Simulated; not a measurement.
# Zr4Re8, PBE: a self-consistent calculation at fixed positions

Program: an electronic-structure code (development build), plane waves with its own PAW datasets. The cell is strained, with displaced atoms. It was generated, and needn't be a real material.

## Input

Lengths are in Å, energies in eV and positions fractional. Keys for the starting density, mixing and convergence are left out.

```yaml
crystal:
  lattice:
    - [5.272979, 0.00532, -0.04318]
    - [-2.631882, 4.503251, 0.045969]
    - [-0.070528, 0.045978, 8.568089]
  atoms:
    - { symbol: Zr, position: [0.334551, 0.67122, 0.07012] }
    - { symbol: Zr, position: [0.674037, 0.361101, 0.577516] }
    - { symbol: Zr, position: [0.31235, 0.647136, 0.456752] }
    - { symbol: Zr, position: [0.668899, 0.336508, 0.95077] }
    - { symbol: Re, position: [0.828078, 0.669911, 0.263846] }
    - { symbol: Re, position: [0.144112, 0.811182, 0.740843] }
    - { symbol: Re, position: [0.357473, 0.168573, 0.257331] }
    - { symbol: Re, position: [0.161779, 0.353537, 0.748172] }
    - { symbol: Re, position: [0.848231, 0.156658, 0.247572] }
    - { symbol: Re, position: [0.678078, 0.848188, 0.775799] }
    - { symbol: Re, position: [0.98188, 0.993219, 0.005051] }
    - { symbol: Re, position: [0.005612, 0.018555, 0.506231] }
kpoints:
  mp_grid: { grid: [4, 4, 2], shift: [0.5, 0.5, 0.0] }
magnetization:
  spin_polarized: false
scf:
  occupations: { method: fermi_dirac }
  lower_state_search: "off"
hamiltonian:
  pseudopotentials: { kind: paw }
  xc: pbe
basis:
  ecutwfc: 420
```

## Result

- Free energy: -103682.8037 eV per cell, -8640.2336 eV per atom (its zero depends on the PAW datasets)
- Energy extrapolated to zero smearing: -103682.6267 eV per cell
- Valence electrons: 168
- k-points at the start of the run: 16
- Spin: not polarised

Electrons near each atom are the smooth valence density's integral over a sphere (radii in Å: Zr 1.40, Re 1.40). The spheres may overlap, only waves up to 11 Å⁻¹ are summed, and the values aren't ionic charges.

| Atom | Electrons |
|---|---|
| Zr 1 | 10.09 |
| Zr 2 | 10.14 |
| Zr 3 | 10.15 |
| Zr 4 | 10.10 |
| Re 5 | 14.03 |
| Re 6 | 14.09 |
| Re 7 | 13.93 |
| Re 8 | 14.09 |
| Re 9 | 14.09 |
| Re 10 | 14.10 |
| Re 11 | 14.09 |
| Re 12 | 14.04 |

Long-wave Fourier components of the smooth valence density, as its integral over the cell times exp(-iG·r), in electrons:

| h k l | d, Å | Re | Im |
|---|---|---|---|
| 0 0 1 | 8.567 | -0.24 | 0.81 |
| 1 0 0 | 4.555 | 19.9 | 2.72 |
| 1 -1 0 | 4.546 | 16.6 | 2.37 |
| 0 1 0 | 4.506 | 13.8 | 1.00 |
| 0 0 2 | 4.283 | -19.6 | -1.16 |
| 1 -1 -1 | 4.049 | 8.01 | 4.76 |
| 1 0 -1 | 4.037 | -9.95 | 1.87 |
| 1 0 1 | 4.007 | 4.96 | 7.45 |
| 0 1 1 | 4.006 | -6.13 | -1.81 |
| 1 -1 1 | 3.984 | -8.95 | 0.56 |
| 0 1 -1 | 3.970 | 12.1 | 4.23 |
| 1 -1 -2 | 3.149 | 2.16 | -1.92 |
| 1 0 -2 | 3.134 | 2.82 | 0.04 |
| 0 1 2 | 3.121 | -1.93 | 0.99 |

This state isn't known to be the ground state.
